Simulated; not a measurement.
# Ag3IS, a composed functional: a self-consistent calculation at fixed positions

Program: an electronic-structure code (development build), plane waves with its own PAW datasets. The cell is disordered. It was generated, and needn't be a real material.

## Input

Lengths are in Å, energies in eV and positions fractional. Keys for the starting density, mixing and convergence are left out.

```yaml
crystal:
  lattice:
    - [5.082288, 0.473526, -0.008827]
    - [-0.967756, 4.957323, -1.500726]
    - [0.097287, -0.30856, 5.105261]
  atoms:
    - { symbol: Ag, position: [0.32688, 0.114674, 0.496924] }
    - { symbol: Ag, position: [0.789446, 0.692416, 0.188354] }
    - { symbol: Ag, position: [0.81915, 0.081826, 0.831101] }
    - { symbol: I, position: [0.288326, 0.774441, 0.874944] }
    - { symbol: S, position: [0.307388, 0.353912, 0.08367] }
kpoints:
  mp_grid: { grid: [4, 4, 4], shift: [0.5, 0.0, 0.5] }
magnetization:
  spin_polarized: false
scf:
  occupations: { method: cold, width: 0.2424 }
  lower_state_search: "off"
hamiltonian:
  pseudopotentials: { kind: paw }
  xc:
    exchange: { pbe: { weight: 1.0, kappa: 0.511, mu: 0.2516 } }
    correlation: { pbe: { weight: 1.0, beta: 0.0658 } }
basis:
  ecutwfc: 420
```

## Result

- Free energy: -31246.0383 eV per cell, -6249.2077 eV per atom (its zero depends on the PAW datasets)
- Energy extrapolated to zero smearing: -31246.0357 eV per cell
- Valence electrons: 80
- k-points at the start of the run: 32
- Spin: not polarised

Electrons near each atom are the smooth valence density's integral over a sphere (radii in Å: Ag 1.40, I 1.40, S 1.32). The spheres may overlap, only waves up to 11 Å⁻¹ are summed, and the values aren't ionic charges.

| Atom | Electrons |
|---|---|
| Ag 1 | 17.86 |
| Ag 2 | 17.84 |
| Ag 3 | 17.88 |
| I 4 | 15.01 |
| S 5 | 5.12 |

Long-wave Fourier components of the smooth valence density, as its integral over the cell times exp(-iG·r), in electrons:

| h k l | d, Å | Re | Im |
|---|---|---|---|
| 1 0 0 | 5.080 | -1.58 | -1.46 |
| 0 1 0 | 4.923 | 19.8 | 6.46 |
| 0 0 1 | 4.801 | 11.1 | 6.17 |
| 0 1 -1 | 4.247 | -16.9 | -1.04 |
| 1 -1 0 | 3.720 | 5.63 | -5.81 |
| 1 0 -1 | 3.529 | 0.21 | 12.5 |
| 1 0 1 | 3.450 | 15.1 | 13.8 |
| 1 1 0 | 3.375 | -6.65 | -0.09 |
| 1 -1 1 | 3.365 | -24.2 | -2.26 |
| 1 1 -1 | 3.161 | 22.1 | -22.1 |
| 0 1 1 | 2.964 | 2.09 | 30.2 |
| 1 -1 -1 | 2.645 | 12.3 | 31.9 |
| 0 2 -1 | 2.582 | -8.57 | 0.05 |
| 2 0 0 | 2.540 | -32.0 | 27.8 |

This state isn't known to be the ground state.
